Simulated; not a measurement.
# YbLi4O6K2, a composed functional: a self-consistent calculation at fixed positions

Program: an electronic-structure code (development build), plane waves with its own PAW datasets. The cell is a known structure type with other elements put in, at an estimated volume. It was generated, and needn't be a real material.

## Input

Lengths are in Å, energies in eV and positions fractional. Keys for the starting density, mixing and convergence are left out.

```yaml
crystal:
  lattice:
    - [6.14128071, 0.0, 0.0]
    - [-3.07064036, 5.31850877, 0.0]
    - [0.0, 0.0, 5.29328008]
  atoms:
    - { symbol: Yb, position: [0.0, 0.0, 0.0] }
    - { symbol: Li, position: [0.5, 0.5, 0.0] }
    - { symbol: Li, position: [0.5, 0.0, 0.0] }
    - { symbol: Li, position: [0.0, 0.5, 0.0] }
    - { symbol: O, position: [0.1592, 0.8408, 0.2164] }
    - { symbol: O, position: [0.1592, 0.3184, 0.2164] }
    - { symbol: O, position: [0.6816, 0.8408, 0.2164] }
    - { symbol: O, position: [0.8408, 0.1592, 0.7836] }
    - { symbol: O, position: [0.3184, 0.1592, 0.7836] }
    - { symbol: O, position: [0.8408, 0.6816, 0.7836] }
    - { symbol: K, position: [0.3333, 0.6667, 0.6259] }
    - { symbol: K, position: [0.6667, 0.3333, 0.3741] }
    - { symbol: Li, position: [0.0, 0.0, 0.5] }
kpoints:
  mp_grid: { grid: [4, 4, 4], shift: [0.0, 0.0, 0.0] }
magnetization:
  spin_polarized: false
scf:
  occupations: { method: fermi_dirac }
  lower_state_search: standard
hamiltonian:
  pseudopotentials: { kind: paw }
  xc: { exchange: r2scan, correlation: pbe }
basis:
  ecutwfc: 500
```

## Result

- Free energy: -21125.3752 eV per cell, -1625.0289 eV per atom (its zero depends on the PAW datasets)
- Energy extrapolated to zero smearing: -21125.2362 eV per cell
- Valence electrons: 90
- k-points at the start of the run: 24
- Spin: not polarised

Electrons near each atom are the smooth valence density's integral over a sphere (radii in Å: Yb 1.40, Li 1.40, O 0.95, K 1.40). The spheres may overlap, only waves up to 11 Å⁻¹ are summed, and the values aren't ionic charges.

| Atom | Electrons |
|---|---|
| Yb 1 | 22.96 |
| Li 2 | 3.00 |
| Li 3 | 3.00 |
| Li 4 | 3.00 |
| O 5 | 5.62 |
| O 6 | 5.62 |
| O 7 | 5.62 |
| O 8 | 5.62 |
| O 9 | 5.62 |
| O 10 | 5.62 |
| K 11 | 7.83 |
| K 12 | 7.83 |
| Li 13 | 2.90 |

Long-wave Fourier components of the smooth valence density, as its integral over the cell times exp(-iG·r), in electrons:

| h k l | d, Å | Re | Im |
|---|---|---|---|
| 0 1 0 | 5.319 | 21.1 | 0.00 |
| 1 0 0 | 5.319 | 21.1 | 0.00 |
| 1 -1 0 | 5.319 | 21.0 | 0.00 |
| 0 0 1 | 5.293 | 22.4 | 0.00 |
| 0 1 1 | 3.752 | 20.2 | 0.00 |
| 0 1 -1 | 3.752 | 19.2 | 0.00 |
| 1 0 1 | 3.752 | 19.2 | 0.00 |
| 1 0 -1 | 3.752 | 20.2 | 0.00 |
| 1 -1 1 | 3.752 | 20.2 | 0.00 |
| 1 -1 -1 | 3.752 | 19.2 | 0.00 |
| 1 1 0 | 3.071 | 17.5 | 0.00 |
| 1 -2 0 | 3.071 | 17.5 | 0.00 |
| 2 -1 0 | 3.071 | 17.5 | 0.00 |
| 0 2 0 | 2.659 | 5.16 | 0.00 |

This state isn't known to be the ground state.
